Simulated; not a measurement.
# Cl2IPbRb, r2SCAN: a self-consistent calculation at fixed positions

Program: an electronic-structure code (development build), plane waves with its own PAW datasets. The cell is a crystal's, with a point defect. It was generated, and needn't be a real material.

## Input

Lengths are in Å, energies in eV and positions fractional. Keys for the starting density, mixing and convergence are left out.

```yaml
crystal:
  lattice:
    - [5.702672, 0.008861, 0.006311]
    - [0.008861, 5.691347, 0.015296]
    - [0.006311, 0.015296, 5.675055]
  atoms:
    - { symbol: Cl, position: [0.062607, 0.532223, 0.487422] }
    - { symbol: Cl, position: [0.491406, 0.032205, 0.430725] }
    - { symbol: I, position: [0.502791, 0.486305, 0.966486] }
    - { symbol: Pb, position: [0.485066, 0.480077, 0.509394] }
    - { symbol: Rb, position: [0.984098, 0.946806, 0.997322] }
kpoints:
  mp_grid: { grid: [3, 3, 3], shift: [0.0, 0.0, 0.0] }
magnetization:
  spin_polarized: false
scf:
  occupations: { method: fermi_dirac }
hamiltonian:
  pseudopotentials: { kind: paw }
  xc: r2scan
basis:
  ecutwfc: 500
```

## Result

- Free energy: -24900.1309 eV per cell, -4980.0262 eV per atom (its zero depends on the PAW datasets)
- Energy extrapolated to zero smearing: -24900.1309 eV per cell
- Valence electrons: 54
- k-points at the start of the run: 14
- Spin: not polarised

Electrons near each atom are the smooth valence density's integral over a sphere (radii in Å: Cl 1.28, I 1.40, Pb 1.40, Rb 1.40). The spheres may overlap, only waves up to 11 Å⁻¹ are summed, and the values aren't ionic charges.

| Atom | Electrons |
|---|---|
| Cl 1 | 6.28 |
| Cl 2 | 6.23 |
| I 3 | 15.25 |
| Pb 4 | 12.14 |
| Rb 5 | 7.42 |

Long-wave Fourier components of the smooth valence density, as its integral over the cell times exp(-iG·r), in electrons:

| h k l | d, Å | Re | Im |
|---|---|---|---|
| 1 0 0 | 5.703 | -19.4 | -2.66 |
| 0 1 0 | 5.691 | -19.2 | -0.37 |
| 0 0 1 | 5.675 | -1.51 | 0.81 |
| 1 1 0 | 4.035 | 18.0 | 8.66 |
| 0 1 1 | 4.029 | 2.80 | -2.85 |
| 1 0 1 | 4.027 | 2.41 | 2.35 |
| 1 -1 0 | 4.022 | 17.8 | -3.23 |
| 1 0 -1 | 4.018 | 2.93 | 5.08 |
| 0 1 -1 | 4.008 | 2.96 | 6.55 |
| 1 1 1 | 3.297 | 13.9 | 2.94 |
| 1 -1 -1 | 3.285 | 14.5 | -6.48 |
| 1 1 -1 | 3.280 | 13.6 | -6.49 |
| 1 -1 1 | 3.278 | 14.2 | 2.99 |
| 2 0 0 | 2.851 | 26.0 | -0.37 |

This state isn't known to be the ground state.
